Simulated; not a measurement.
# Se8Cu4Al4, a composed functional: a self-consistent calculation at fixed positions

Program: an electronic-structure code (development build), plane waves with its own PAW datasets. The cell is a slab in vacuum. It was generated, and needn't be a real material.

## Input

Lengths are in Å, energies in eV and positions fractional. Keys for the starting density, mixing and convergence are left out.

```yaml
crystal:
  lattice:
    - [5.684002, 0.0, 0.0]
    - [0.077979, 5.70699, 0.0]
    - [0.0, 0.0, 21.51263]
  atoms:
    - { symbol: Se, position: [0.6565, 0.702883, 0.15209] }
    - { symbol: Se, position: [0.17168, 0.177403, 0.409269] }
    - { symbol: Se, position: [0.671077, 0.194829, 0.020457] }
    - { symbol: Se, position: [0.134212, 0.640691, 0.282779] }
    - { symbol: Se, position: [0.154388, 0.1542, 0.149812] }
    - { symbol: Se, position: [0.722306, 0.68765, 0.428236] }
    - { symbol: Se, position: [0.219231, 0.688725, 0.048775] }
    - { symbol: Se, position: [0.690535, 0.158085, 0.283429] }
    - { symbol: Cu, position: [0.428629, 0.393469, 0.237754] }
    - { symbol: Cu, position: [0.869234, 0.910429, 0.503279] }
    - { symbol: Cu, position: [0.885739, 0.444242, 0.098782] }
    - { symbol: Cu, position: [0.404879, 0.949792, 0.358269] }
    - { symbol: Al, position: [0.902078, 0.94795, 0.225767] }
    - { symbol: Al, position: [0.353051, 0.456392, 0.48377] }
    - { symbol: Al, position: [0.426382, 0.962339, 0.108912] }
    - { symbol: Al, position: [0.882818, 0.429177, 0.356213] }
kpoints:
  mp_grid: { grid: [3, 3, 1], shift: [0.5, 0.5, 0.0] }
magnetization:
  spin_polarized: false
scf:
  occupations: { method: fermi_dirac }
  lower_state_search: "off"
hamiltonian:
  pseudopotentials: { kind: paw }
  xc: { exchange: { rpbe: 0.87, rpw86: 0.13 }, correlation: lyp }
basis:
  ecutwfc: 420
```

## Result

- Free energy: -72534.6971 eV per cell, -4533.4186 eV per atom (its zero depends on the PAW datasets)
- Energy extrapolated to zero smearing: -72534.5533 eV per cell
- Valence electrons: 216
- k-points at the start of the run: 5
- Spin: not polarised

Electrons near each atom are the smooth valence density's integral over a sphere (radii in Å: Se 1.40, Cu 1.40, Al 1.40). The spheres may overlap, only waves up to 11 Å⁻¹ are summed, and the values aren't ionic charges.

| Atom | Electrons |
|---|---|
| Se 1 | 15.29 |
| Se 2 | 15.31 |
| Se 3 | 14.73 |
| Se 4 | 15.14 |
| Se 5 | 15.30 |
| Se 6 | 15.22 |
| Se 7 | 14.88 |
| Se 8 | 15.46 |
| Cu 9 | 18.50 |
| Cu 10 | 18.17 |
| Cu 11 | 18.48 |
| Cu 12 | 18.49 |
| Al 13 | 2.44 |
| Al 14 | 1.74 |
| Al 15 | 2.80 |
| Al 16 | 2.20 |

Long-wave Fourier components of the smooth valence density, as its integral over the cell times exp(-iG·r), in electrons:

| h k l | d, Å | Re | Im |
|---|---|---|---|
| 0 0 1 | 21.513 | -0.63 | -130 |
| 0 0 2 | 10.756 | 7.83 | -6.62 |
| 0 0 3 | 7.171 | -2.62 | -39.4 |
| 0 1 0 | 5.707 | 4.20 | -1.07 |
| 1 0 0 | 5.684 | -0.40 | 9.31 |
| 0 1 1 | 5.516 | -41.2 | -10.3 |
| 0 1 -1 | 5.516 | -25.0 | -24.8 |
| 1 0 1 | 5.495 | -10.3 | 10.2 |
| 1 0 -1 | 5.495 | 5.79 | -12.4 |
| 0 0 4 | 5.378 | 5.28 | -13.0 |
| 0 1 2 | 5.041 | 13.0 | 44.6 |
| 0 1 -2 | 5.041 | 19.7 | -11.7 |
| 1 0 2 | 5.025 | 37.3 | 7.82 |
| 1 0 -2 | 5.025 | 11.9 | 40.7 |

This state isn't known to be the ground state.
